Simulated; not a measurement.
# MnN, PBE: a self-consistent calculation at fixed positions

Program: an electronic-structure code (development build), plane waves with its own PAW datasets. The cell is a known structure type with other elements put in, at an estimated volume. It was generated, and needn't be a real material.

## Input

Lengths are in Å, energies in eV and positions fractional. Keys for the starting density, mixing and convergence are left out.

```yaml
crystal:
  lattice:
    - [0.0, 2.25556492, 2.25556492]
    - [2.25556492, 0.0, 2.25556492]
    - [2.25556492, 2.25556492, 0.0]
  atoms:
    - { symbol: Mn, position: [0.0, 0.0, 0.0], spin: 4.5 }
    - { symbol: "N", position: [0.25, 0.25, 0.25] }
kpoints:
  mp_grid: { grid: [7, 7, 7], shift: [0.0, 0.0, 0.0] }
magnetization:
  spin_polarized: true
scf:
  occupations: { method: gaussian, width: 0.0236 }
hamiltonian:
  pseudopotentials: { kind: paw }
  xc: pbe
basis:
  ecutwfc: 420
```

## Result

- Free energy: -4283.1519 eV per cell, -2141.5759 eV per atom (its zero depends on the PAW datasets)
- Energy extrapolated to zero smearing: -4283.1516 eV per cell
- Valence electrons: 20
- k-points at the start of the run: 20
- Spin: collinear
- Total spin moment of the cell: about 2.6 μB

Electrons near each atom are the smooth valence density's integral over a sphere (radii in Å: Mn 1.40, N 1.02). The spheres may overlap, only waves up to 11 Å⁻¹ are summed, and the values aren't ionic charges. The spin moments are the program's own, from other spheres that don't overlap.

| Atom | Electrons | Spin moment, μB |
|---|---|---|
| Mn 1 | 15.06 | 2.33 |
| N 2 | 4.93 | -0.10 |

Long-wave Fourier components of the smooth valence density, as its integral over the cell times exp(-iG·r), in electrons:

| h k l | d, Å | Re | Im |
|---|---|---|---|
| 0 0 1 | 2.604 | 9.39 | -2.98 |
| 0 1 0 | 2.604 | 9.39 | -2.98 |
| 1 0 0 | 2.604 | 9.39 | -2.98 |
| 1 1 1 | 2.604 | 9.39 | 2.98 |
| 0 1 1 | 2.256 | 5.90 | 0.00 |
| 1 0 1 | 2.256 | 5.90 | 0.00 |
| 1 1 0 | 2.256 | 5.90 | 0.00 |
| 0 1 -1 | 1.595 | 6.94 | 0.00 |
| 1 0 -1 | 1.595 | 6.94 | 0.00 |
| 1 1 2 | 1.595 | 6.94 | 0.00 |
| 1 2 1 | 1.595 | 6.94 | 0.00 |
| 1 -1 0 | 1.595 | 6.94 | 0.00 |
| 2 1 1 | 1.595 | 6.94 | 0.00 |
| 1 1 -1 | 1.360 | 4.39 | -0.71 |

This state isn't known to be the ground state.
